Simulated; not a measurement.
# Sn3Pt2, r2SCAN0: a self-consistent calculation at fixed positions

Program: an electronic-structure code (development build), plane waves with its own PAW datasets. The cell is a crystal's, with a point defect. It was generated, and needn't be a real material.

## Input

Lengths are in Å, energies in eV and positions fractional. Keys for the starting density, mixing and convergence are left out.

```yaml
crystal:
  lattice:
    - [-3.010005, 6.383003, 3.155774]
    - [3.160866, 0.036327, 3.23398]
    - [3.155187, 3.243088, 0.042007]
  atoms:
    - { symbol: Sn, position: [0.624767, 0.888877, 0.248659] }
    - { symbol: Sn, position: [0.370803, 0.129385, 0.73301] }
    - { symbol: Sn, position: [0.894528, 0.622691, 0.702165] }
    - { symbol: Pt, position: [0.020024, 0.018513, 0.967488] }
    - { symbol: Pt, position: [0.496477, 0.485254, 0.989017] }
kpoints:
  mp_grid: { grid: [2, 3, 3], shift: [0, 0, 0] }
magnetization:
  spin_polarized: false
scf:
  occupations: { method: fermi_dirac }
hamiltonian:
  pseudopotentials: { kind: paw }
  xc: r2scan0
basis:
  ecutwfc: 500
```

## Result

The hybrid ran on the mesh above. Its free energy and density were then corrected to a 3×5×5 mesh, by adding the change that an r2SCAN run showed between the two meshes.

- Free energy: -43183.6944 eV per cell, -8636.7389 eV per atom (its zero depends on the PAW datasets)
- Valence electrons: 78
- k-points at the start of the run: 10
- Spin: not polarised

Electrons near each atom are the smooth valence density's integral over a sphere (radii in Å: Sn 1.40, Pt 1.40). The spheres may overlap, only waves up to 11 Å⁻¹ are summed, and the values aren't ionic charges.

| Atom | Electrons |
|---|---|
| Sn 1 | 12.27 |
| Sn 2 | 12.30 |
| Sn 3 | 12.14 |
| Pt 4 | 17.07 |
| Pt 5 | 17.14 |

Long-wave Fourier components of the smooth valence density, as its integral over the cell times exp(-iG·r), in electrons:

| h k l | d, Å | Re | Im |
|---|---|---|---|
| 1 0 0 | 7.213 | -7.66 | 4.93 |
| 1 0 1 | 3.871 | 6.62 | 6.42 |
| 0 1 0 | 3.863 | 7.16 | 3.18 |
| 0 1 1 | 3.828 | 8.32 | -9.59 |
| 1 1 1 | 3.724 | 29.1 | -7.41 |
| 1 -1 0 | 3.667 | 23.9 | -10.3 |
| 0 0 1 | 3.658 | 21.6 | 12.3 |
| 2 0 0 | 3.606 | 26.7 | 6.33 |
| 2 0 1 | 3.208 | -2.55 | -1.21 |
| 1 1 0 | 3.193 | -2.93 | 0.20 |
| 1 -1 -1 | 3.119 | -2.15 | -0.66 |
| 2 1 1 | 2.956 | -6.33 | -9.50 |
| 2 -1 0 | 2.885 | -7.14 | -8.47 |
| 1 0 -1 | 2.873 | -8.39 | -9.60 |

This state isn't known to be the ground state.
